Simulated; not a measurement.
# Sb2Te4Sn, LDA with spin-orbit coupling: a self-consistent calculation at fixed positions

Program: an electronic-structure code (development build), plane waves with its own PAW datasets. The cell is a known structure type with other elements put in, at an estimated volume, with no exact symmetry. It was generated, and needn't be a real material.

## Input

Lengths are in Å, energies in eV and positions fractional. Keys for the starting density, mixing and convergence are left out.

```yaml
crystal:
  lattice:
    - [4.26630167, 0.14508969, 0.03960604]
    - [-2.00749923, 3.7858092, -0.04478807]
    - [-1.96353589, 1.12052838, 14.10700668]
  atoms:
    - { symbol: Sb, position: [0.465773, 0.662261, 0.290645] }
    - { symbol: Sb, position: [0.581051, 0.417924, 0.70588] }
    - { symbol: Te, position: [0.131411, 0.839534, 0.448832] }
    - { symbol: Te, position: [0.789499, 0.124327, 0.562249] }
    - { symbol: Sn, position: [0.02681, 0.013217, 0.00074] }
    - { symbol: Te, position: [0.264513, 0.667089, 0.852167] }
    - { symbol: Te, position: [0.742207, 0.283727, 0.140437] }
kpoints:
  mp_grid: { grid: [5, 5, 2], shift: [0.0, 0.0, 0.5] }
magnetization:
  noncollinear: true
  spin_orbit: true
scf:
  occupations: { method: fermi_dirac }
hamiltonian:
  pseudopotentials: { kind: paw_fr }
  xc: lda
basis:
  ecutwfc: 420
```

## Result

- Free energy: -45876.4975 eV per cell, -6553.7854 eV per atom (its zero depends on the PAW datasets)
- Energy extrapolated to zero smearing: -45876.4478 eV per cell
- Valence electrons: 108
- k-points at the start of the run: 25
- Spin: spinor wavefunctions, with every site's spin moment under 0.01 μB

Electrons near each atom are the smooth valence density's integral over a sphere (radii in Å: Sb 1.40, Te 1.40, Sn 1.40). The spheres may overlap, only waves up to 11 Å⁻¹ are summed, and the values aren't ionic charges.

| Atom | Electrons |
|---|---|
| Sb 1 | 12.86 |
| Sb 2 | 12.90 |
| Te 3 | 14.04 |
| Te 4 | 14.07 |
| Sn 5 | 12.05 |
| Te 6 | 14.01 |
| Te 7 | 14.02 |

Long-wave Fourier components of the smooth valence density, as its integral over the cell times exp(-iG·r), in electrons:

| h k l | d, Å | Re | Im |
|---|---|---|---|
| 0 0 1 | 14.132 | -4.01 | 1.31 |
| 0 0 2 | 7.066 | 4.13 | -2.41 |
| 0 0 3 | 4.711 | -7.20 | 0.04 |
| 0 1 0 | 3.841 | 1.02 | 3.28 |
| 1 0 0 | 3.825 | -1.04 | 3.87 |
| 0 1 1 | 3.780 | -1.02 | -9.40 |
| 1 0 -1 | 3.769 | 0.12 | -3.51 |
| 0 1 -1 | 3.636 | -7.41 | 0.50 |
| 1 0 1 | 3.620 | 7.41 | -4.77 |
| 1 -1 -1 | 3.606 | -0.75 | 0.84 |
| 1 -1 0 | 3.588 | -9.61 | 2.38 |
| 0 0 4 | 3.533 | 2.91 | -1.92 |
| 0 1 2 | 3.488 | -3.59 | -5.54 |
| 1 0 -2 | 3.482 | -3.22 | -3.60 |

This state isn't known to be the ground state.
